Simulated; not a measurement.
# Cd6Nb2, r2SCAN: a self-consistent calculation at fixed positions

Program: an electronic-structure code (development build), plane waves with its own PAW datasets. The cell is strained, with displaced atoms. It was generated, and needn't be a real material.

## Input

Lengths are in Å, energies in eV and positions fractional. Keys for the starting density, mixing and convergence are left out.

```yaml
crystal:
  lattice:
    - [8.528782, -0.006769, -0.009517]
    - [-0.003385, 4.276759, 0.019114]
    - [-0.004758, 0.019114, 4.214607]
  atoms:
    - { symbol: Cd, position: [0.999363, 0.516365, 0.499216] }
    - { symbol: Cd, position: [0.492313, 0.493026, 0.472769] }
    - { symbol: Cd, position: [0.248276, 0.02315, 0.500658] }
    - { symbol: Cd, position: [0.745743, 0.02054, 0.518051] }
    - { symbol: Cd, position: [0.259462, 0.488006, 0.995413] }
    - { symbol: Cd, position: [0.754762, 0.472724, 0.015074] }
    - { symbol: Nb, position: [0.998984, 0.988786, 0.007365] }
    - { symbol: Nb, position: [0.492157, 0.006538, 0.989558] }
kpoints:
  mp_grid: { grid: [2, 4, 4], shift: [0.0, 0.0, 0.5] }
magnetization:
  spin_polarized: false
scf:
  occupations: { method: gaussian, width: 0.1615 }
  lower_state_search: "off"
hamiltonian:
  pseudopotentials: { kind: paw }
  xc: r2scan
basis:
  ecutwfc: 500
```

## Result

- Free energy: -58735.2071 eV per cell, -7341.9009 eV per atom (its zero depends on the PAW datasets)
- Energy extrapolated to zero smearing: -58735.1823 eV per cell
- Valence electrons: 146
- k-points at the start of the run: 16
- Spin: not polarised

Electrons near each atom are the smooth valence density's integral over a sphere (radii in Å: Cd 1.40, Nb 1.40). The spheres may overlap, only waves up to 11 Å⁻¹ are summed, and the values aren't ionic charges.

| Atom | Electrons |
|---|---|
| Cd 1 | 18.93 |
| Cd 2 | 18.95 |
| Cd 3 | 18.96 |
| Cd 4 | 18.92 |
| Cd 5 | 18.96 |
| Cd 6 | 18.92 |
| Nb 7 | 11.12 |
| Nb 8 | 11.15 |

Long-wave Fourier components of the smooth valence density, as its integral over the cell times exp(-iG·r), in electrons:

| h k l | d, Å | Re | Im |
|---|---|---|---|
| 1 0 0 | 8.529 | -0.82 | -1.33 |
| 0 1 0 | 4.277 | -13.9 | -7.19 |
| 2 0 0 | 4.264 | -13.9 | 4.39 |
| 0 0 1 | 4.215 | -13.7 | -1.81 |
| 1 -1 0 | 3.825 | -0.91 | -2.74 |
| 1 1 0 | 3.821 | 1.41 | 3.74 |
| 1 0 -1 | 3.782 | -0.56 | -1.11 |
| 1 0 1 | 3.775 | -0.32 | 1.84 |
| 2 -1 0 | 3.022 | -13.8 | -12.1 |
| 2 1 0 | 3.017 | -13.5 | 3.95 |
| 0 1 1 | 3.015 | -13.4 | 4.70 |
| 2 0 -1 | 3.001 | -13.7 | 5.70 |
| 2 0 1 | 2.994 | -13.1 | -0.15 |
| 0 1 -1 | 2.988 | -13.3 | -5.16 |

This state isn't known to be the ground state.
